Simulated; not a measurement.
# Co2Al4O8, a composed functional: a self-consistent calculation at fixed positions

Program: an electronic-structure code (development build), plane waves with its own PAW datasets. The cell is a known structure type with other elements put in, at an estimated volume. It was generated, and needn't be a real material.

## Input

Lengths are in Å, energies in eV and positions fractional. Keys for the starting density, mixing and convergence are left out.

```yaml
crystal:
  lattice:
    - [0.0, 3.96178604, 3.96178604]
    - [3.96178604, 0.0, 3.96178604]
    - [3.96178604, 3.96178604, 0.0]
  atoms:
    - { symbol: Co, position: [0.0, 0.0, 0.0] }
    - { symbol: Co, position: [0.25, 0.25, 0.25] }
    - { symbol: Al, position: [0.625, 0.625, 0.625] }
    - { symbol: Al, position: [0.125, 0.625, 0.625] }
    - { symbol: Al, position: [0.625, 0.625, 0.125] }
    - { symbol: Al, position: [0.625, 0.125, 0.625] }
    - { symbol: O, position: [0.375, 0.375, 0.375] }
    - { symbol: O, position: [0.375, 0.875, 0.875] }
    - { symbol: O, position: [0.375, 0.375, 0.875] }
    - { symbol: O, position: [0.875, 0.375, 0.875] }
    - { symbol: O, position: [0.875, 0.375, 0.375] }
    - { symbol: O, position: [0.875, 0.875, 0.875] }
    - { symbol: O, position: [0.375, 0.875, 0.375] }
    - { symbol: O, position: [0.875, 0.875, 0.375] }
kpoints:
  mp_grid: { grid: [4, 4, 4], shift: [0.0, 0.0, 0.0] }
magnetization:
  spin_polarized: false
scf:
  occupations: { method: fermi_dirac, width: 0.023 }
  lower_state_search: "off"
hamiltonian:
  pseudopotentials: { kind: paw }
  xc: { exchange: { b88: 0.78, rpw86: 0.22 }, correlation: pbe }
basis:
  ecutwfc: 420
```

## Result

- Free energy: -17004.6848 eV per cell, -1214.6203 eV per atom (its zero depends on the PAW datasets)
- Energy extrapolated to zero smearing: -17004.6644 eV per cell
- Valence electrons: 94
- k-points at the start of the run: 8
- Spin: not polarised

Electrons near each atom are the smooth valence density's integral over a sphere (radii in Å: Co 1.39, Al 1.40, O 0.95). The spheres may overlap, only waves up to 11 Å⁻¹ are summed, and the values aren't ionic charges.

| Atom | Electrons |
|---|---|
| Co 1 | 19.06 |
| Co 2 | 19.06 |
| Al 3 | 3.33 |
| Al 4 | 3.33 |
| Al 5 | 3.33 |
| Al 6 | 3.33 |
| O 7 | 5.90 |
| O 8 | 5.90 |
| O 9 | 5.90 |
| O 10 | 5.90 |
| O 11 | 5.90 |
| O 12 | 5.90 |
| O 13 | 5.90 |
| O 14 | 5.90 |

Long-wave Fourier components of the smooth valence density, as its integral over the cell times exp(-iG·r), in electrons:

| h k l | d, Å | Re | Im |
|---|---|---|---|
| 0 0 1 | 4.575 | 12.7 | -12.7 |
| 0 1 0 | 4.575 | 12.7 | -12.7 |
| 1 0 0 | 4.575 | 12.7 | -12.7 |
| 1 1 1 | 4.575 | 12.7 | 12.7 |
| 1 2 1 | 2.801 | 24.2 | 0.00 |
| 2 1 1 | 2.801 | 24.2 | 0.00 |
| 0 1 -1 | 2.801 | 24.2 | 0.00 |
| 1 0 -1 | 2.801 | 24.2 | 0.00 |
| 1 1 2 | 2.801 | 24.2 | 0.00 |
| 1 -1 0 | 2.801 | 24.2 | 0.00 |
| 0 1 2 | 2.389 | 11.1 | 11.1 |
| 0 2 1 | 2.389 | 11.1 | 11.1 |
| 1 0 2 | 2.389 | 11.1 | 11.1 |
| 1 1 -1 | 2.389 | 11.1 | -11.1 |

This state isn't known to be the ground state.
